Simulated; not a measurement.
# Sr10, r2SCAN: a self-consistent calculation at fixed positions

Program: an electronic-structure code (development build), plane waves with its own PAW datasets. The system is an isolated atom, molecule or cluster in a periodic box.

## Input

Lengths are in Å, energies in eV and positions fractional. Keys for the starting density, mixing and convergence are left out.

```yaml
crystal:
  lattice:
    - [14.345404, 0.0, 0.0]
    - [0.0, 14.345404, 0.0]
    - [0.0, 0.0, 14.345404]
  atoms:
    - { symbol: Sr, position: [0.5, 0.5, 0.5] }
    - { symbol: Sr, position: [0.625423988, 0.374576012, 0.662192561] }
    - { symbol: Sr, position: [0.625423988, 0.625423988, 0.662192561] }
    - { symbol: Sr, position: [0.5, 0.750847976, 0.5] }
    - { symbol: Sr, position: [0.750847976, 0.5, 0.5] }
    - { symbol: Sr, position: [0.249152024, 0.5, 0.5] }
    - { symbol: Sr, position: [0.374576012, 0.374576012, 0.662192561] }
    - { symbol: Sr, position: [0.5, 0.249152024, 0.5] }
    - { symbol: Sr, position: [0.374576012, 0.625423988, 0.662192561] }
    - { symbol: Sr, position: [0.750847976, 0.750847976, 0.5] }
kpoints:
  mp_grid: { grid: [1, 1, 1], shift: [0.0, 0.0, 0.0] }
magnetization:
  spin_polarized: false
scf:
  occupations: { method: fermi_dirac, width: 0.0435 }
  lower_state_search: "off"
hamiltonian:
  pseudopotentials: { kind: paw }
  xc: r2scan
basis:
  ecutwfc: 500
```

## Result

- Free energy: -35537.3931 eV per cell, -3553.7393 eV per atom (its zero depends on the PAW datasets)
- Energy extrapolated to zero smearing: -35537.3670 eV per cell
- Valence electrons: 100
- k-points at the start of the run: 1
- Spin: not polarised

Electrons near each atom are the smooth valence density's integral over a sphere (radii in Å: Sr 1.40). The spheres may overlap, only waves up to 11 Å⁻¹ are summed, and the values aren't ionic charges.

| Atom | Electrons |
|---|---|
| Sr 1 | 8.16 |
| Sr 2 | 8.06 |
| Sr 3 | 8.11 |
| Sr 4 | 8.03 |
| Sr 5 | 8.03 |
| Sr 6 | 7.98 |
| Sr 7 | 8.07 |
| Sr 8 | 7.98 |
| Sr 9 | 8.06 |
| Sr 10 | 7.98 |

Long-wave Fourier components of the smooth valence density, as its integral over the cell times exp(-iG·r), in electrons:

| h k l | d, Å | Re | Im |
|---|---|---|---|
| 0 0 1 | 14.345 | -77.4 | 32.5 |
| 0 1 0 | 14.345 | -55.5 | 9.59 |
| 1 0 0 | 14.345 | -55.5 | 9.59 |
| 0 1 1 | 10.144 | 40.9 | -31.1 |
| 0 1 -1 | 10.144 | 41.1 | 12.8 |
| 1 0 1 | 10.144 | 40.9 | -31.1 |
| 1 0 -1 | 10.144 | 41.1 | 12.8 |
| 1 1 0 | 10.144 | 18.2 | 0.05 |
| 1 -1 0 | 10.144 | 36.5 | 0.00 |
| 1 1 1 | 8.282 | -9.33 | 14.7 |
| 1 1 -1 | 8.282 | -9.31 | -14.6 |
| 1 -1 1 | 8.282 | -26.8 | 14.8 |
| 1 -1 -1 | 8.282 | -26.8 | -14.8 |
| 0 0 2 | 7.173 | 35.3 | -30.4 |

This state isn't known to be the ground state.
